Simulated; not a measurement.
# GdO2H2, PBE: a self-consistent calculation at fixed positions

Program: an electronic-structure code (development build), plane waves with its own PAW datasets. The system is an isolated atom, molecule or cluster in a periodic box.

## Input

Lengths are in Å, energies in eV and positions fractional. Keys for the starting density, mixing and convergence are left out.

```yaml
crystal:
  lattice:
    - [8.307636, 0.0, 0.0]
    - [0.0, 11.456971, 0.0]
    - [0.0, 0.0, 9.97319]
  atoms:
    - { symbol: Gd, position: [0.475075182, 0.507306847, 0.62574533], spin: 7 }
    - { symbol: O, position: [0.449287012, 0.674214698, 0.466721626] }
    - { symbol: H, position: [0.472112041, 0.652669537, 0.37425467] }
    - { symbol: O, position: [0.542011654, 0.325785302, 0.507067152] }
    - { symbol: H, position: [0.550712988, 0.329635665, 0.406833719] }
kpoints:
  mp_grid: { grid: [1, 1, 1], shift: [0.0, 0.0, 0.0] }
magnetization:
  spin_polarized: true
scf:
  occupations: { method: gaussian, width: 0.0159 }
hamiltonian:
  pseudopotentials: { kind: paw }
  xc: pbe
basis:
  ecutwfc: 420
```

## Result

- Free energy: -10497.7320 eV per cell, -2099.5464 eV per atom (its zero depends on the PAW datasets)
- Energy extrapolated to zero smearing: -10497.7282 eV per cell
- Valence electrons: 32
- k-points at the start of the run: 1
- Spin: collinear
- Total spin moment of the cell: about 7.5 μB

Electrons near each atom are the smooth valence density's integral over a sphere (radii in Å: Gd 1.40, O 0.95, H 0.66). The spheres may overlap, only waves up to 11 Å⁻¹ are summed, and the values aren't ionic charges. The spin moments are the program's own, from other spheres that don't overlap.

| Atom | Electrons | Spin moment, μB |
|---|---|---|
| Gd 1 | 15.55 | 6.69 |
| O 2 | 5.71 | -0.01 |
| H 3 | 1.04 | 0.00 |
| O 4 | 5.69 | -0.01 |
| H 5 | 0.96 | 0.00 |

Long-wave Fourier components of the smooth valence density, as its integral over the cell times exp(-iG·r), in electrons:

| h k l | d, Å | Re | Im |
|---|---|---|---|
| 0 1 0 | 11.457 | -23.1 | 0.72 |
| 0 0 1 | 9.973 | -25.3 | 9.53 |
| 1 0 0 | 8.308 | -29.0 | -2.69 |
| 0 1 1 | 7.522 | 18.2 | -10.4 |
| 0 1 -1 | 7.522 | 16.2 | 9.82 |
| 1 1 0 | 6.726 | 24.6 | 1.88 |
| 1 -1 0 | 6.726 | 17.6 | 3.07 |
| 1 0 1 | 6.383 | 24.2 | -6.91 |
| 1 0 -1 | 6.383 | 21.8 | 10.6 |
| 0 2 0 | 5.729 | 7.11 | -1.42 |
| 1 1 1 | 5.576 | -21.3 | 7.42 |
| 1 1 -1 | 5.576 | -16.7 | -10.4 |
| 1 -1 1 | 5.576 | -13.0 | 7.79 |
| 1 -1 -1 | 5.576 | -11.9 | -11.5 |

This state isn't known to be the ground state.
